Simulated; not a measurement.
# Na2Eu2Si2S8Ge, PBE: a self-consistent calculation at fixed positions

Program: an electronic-structure code (development build), plane waves with its own PAW datasets. The cell is a crystal's, with a point defect. It was generated, and needn't be a real material.

## Input

Lengths are in Å, energies in eV and positions fractional. Keys for the starting density, mixing and convergence are left out.

```yaml
crystal:
  lattice:
    - [-10.034647, 0.001702, -0.005566]
    - [0.002731, -5.004516, 3.398891]
    - [0.001035, 5.005617, 3.400513]
  atoms:
    - { symbol: Na, position: [0.756833, 0.768522, 0.406172] }
    - { symbol: Na, position: [0.250661, 0.398962, 0.761533] }
    - { symbol: Eu, position: [0.51803, 0.039708, 0.032118] }
    - { symbol: Eu, position: [0.984477, 0.033931, 0.00307] }
    - { symbol: Si, position: [0.220923, 0.793903, 0.333572] }
    - { symbol: Si, position: [0.738001, 0.334386, 0.762861] }
    - { symbol: S, position: [0.409806, 0.58474, 0.148306] }
    - { symbol: S, position: [0.565115, 0.163866, 0.619814] }
    - { symbol: S, position: [0.085273, 0.613593, 0.190889] }
    - { symbol: S, position: [0.922866, 0.210858, 0.615906] }
    - { symbol: S, position: [0.235101, 0.884087, 0.71903] }
    - { symbol: S, position: [0.753677, 0.75462, 0.882411] }
    - { symbol: S, position: [0.736311, 0.315315, 0.110143] }
    - { symbol: S, position: [0.240046, 0.14247, 0.284236] }
    - { symbol: Ge, position: [0.952997, 0.490022, 0.472553] }
kpoints:
  mp_grid: { grid: [2, 3, 3], shift: [0.0, 0.0, 0.0] }
magnetization:
  spin_polarized: false
scf:
  occupations: { method: fermi_dirac }
  lower_state_search: "off"
hamiltonian:
  pseudopotentials: { kind: paw }
  xc: pbe
basis:
  ecutwfc: 420
```

## Result

- Free energy: -33287.9920 eV per cell, -2219.1995 eV per atom (its zero depends on the PAW datasets)
- Energy extrapolated to zero smearing: -33287.0988 eV per cell
- Valence electrons: 122
- k-points at the start of the run: 10
- Spin: not polarised

Electrons near each atom are the smooth valence density's integral over a sphere (radii in Å: Na 1.40, Eu 1.40, Si 1.40, S 1.32, Ge 1.40). The spheres may overlap, only waves up to 11 Å⁻¹ are summed, and the values aren't ionic charges.

| Atom | Electrons |
|---|---|
| Na 1 | 8.31 |
| Na 2 | 8.28 |
| Eu 3 | 14.64 |
| Eu 4 | 14.71 |
| Si 5 | 4.45 |
| Si 6 | 4.08 |
| S 7 | 5.28 |
| S 8 | 5.45 |
| S 9 | 5.82 |
| S 10 | 5.61 |
| S 11 | 5.35 |
| S 12 | 5.35 |
| S 13 | 5.50 |
| S 14 | 5.34 |
| Ge 15 | 12.91 |

Long-wave Fourier components of the smooth valence density, as its integral over the cell times exp(-iG·r), in electrons:

| h k l | d, Å | Re | Im |
|---|---|---|---|
| 1 0 0 | 10.035 | 13.9 | 6.10 |
| 0 0 1 | 5.625 | 11.2 | -3.01 |
| 0 1 0 | 5.624 | 9.30 | -6.84 |
| 2 0 0 | 5.017 | 7.30 | 4.34 |
| 0 1 -1 | 5.005 | 16.8 | -5.76 |
| 1 0 -1 | 4.909 | -14.2 | -2.20 |
| 1 -1 0 | 4.908 | -9.08 | 0.55 |
| 1 0 1 | 4.905 | -10.8 | -3.38 |
| 1 1 0 | 4.904 | -12.7 | 3.56 |
| 1 -1 1 | 4.479 | 3.50 | 8.71 |
| 1 1 -1 | 4.478 | 19.6 | 3.73 |
| 2 -1 0 | 3.746 | 13.2 | 2.48 |
| 2 0 -1 | 3.746 | 13.8 | 1.50 |
| 2 0 1 | 3.743 | 13.4 | -13.5 |

This state isn't known to be the ground state.
